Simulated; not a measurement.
# Eu2Se2, PBE with spin-orbit coupling: a self-consistent calculation at fixed positions

Program: an electronic-structure code (development build), plane waves with its own PAW datasets. The cell matches entry 1537358 of the Crystallography Open Database, at 1.031 times its volume per atom.

## Input

Lengths are in Å, energies in eV and positions fractional. Keys for the starting density, mixing and convergence are left out.

```yaml
crystal:
  lattice:
    - [3.120882, 6.241764, 3.120882]
    - [3.120882, 0.0, 3.120882]
    - [-3.120882, 0.0, 3.120882]
  atoms:
    - { symbol: Eu, position: [0.0, 0.0, 0.0], spin: 7, spin_axis: [-0.70711, 0.0, 0.70711] }
    - { symbol: Eu, position: [0.5, 0.0, 0.5], spin: 7, spin_axis: [-0.70711, 0.0, 0.70711] }
    - { symbol: Se, position: [0.0, 0.5, 0.5] }
    - { symbol: Se, position: [0.5, 0.5, 0.0] }
kpoints:
  mp_grid: { grid: [3, 5, 4], shift: [0.5, 0.5, 0.5] }
magnetization:
  noncollinear: true
  spin_orbit: true
scf:
  occupations: { method: gaussian, width: 0.0881 }
hamiltonian:
  pseudopotentials: { kind: paw_fr }
  xc: pbe
basis:
  ecutwfc: 420
```

## Result

- Free energy: -28498.0998 eV per cell, -7124.5249 eV per atom (its zero depends on the PAW datasets)
- Energy extrapolated to zero smearing: -28498.0969 eV per cell
- Valence electrons: 66
- k-points at the start of the run: 16
- Spin: spinor wavefunctions
- Total spin moment of the cell: about (-9.8, 0.0, 9.8) μB

Electrons near each atom are the smooth valence density's integral over a sphere (radii in Å: Eu 1.40, Se 1.40). The spheres may overlap, only waves up to 11 Å⁻¹ are summed, and the values aren't ionic charges. The spin moments are the program's own, under a smooth weight round each atom that overlaps its neighbours', so an atom can show some of a neighbour's spin and they needn't add up to the total.

| Atom | Electrons | Spin moment (x, y, z), μB |
|---|---|---|
| Eu 1 | 14.78 | -4.53, 0.00, 4.53 |
| Eu 2 | 14.78 | -4.53, 0.00, 4.53 |
| Se 3 | 15.07 | 0.03, 0.00, -0.03 |
| Se 4 | 15.07 | 0.03, 0.00, -0.03 |

Long-wave Fourier components of the smooth valence density, as its integral over the cell times exp(-iG·r), in electrons:

| h k l | d, Å | Re | Im |
|---|---|---|---|
| 1 0 -1 | 3.604 | -1.96 | 0.00 |
| 0 1 0 | 3.604 | -1.96 | 0.00 |
| 1 0 1 | 3.604 | -1.96 | 0.00 |
| 2 1 0 | 3.604 | -1.96 | 0.00 |
| 1 1 1 | 3.121 | 42.6 | 0.00 |
| 1 1 -1 | 3.121 | 42.6 | 0.00 |
| 2 0 0 | 3.121 | 42.6 | 0.00 |
| 0 0 2 | 2.207 | 31.0 | 0.00 |
| 1 -1 -1 | 2.207 | 31.0 | 0.00 |
| 2 2 0 | 2.207 | 31.0 | 0.00 |
| 3 1 1 | 2.207 | 31.0 | 0.00 |
| 3 1 -1 | 2.207 | 31.0 | 0.00 |
| 1 -1 1 | 2.207 | 31.0 | 0.00 |
| 0 1 2 | 1.882 | -3.52 | 0.00 |

This state isn't known to be the ground state.
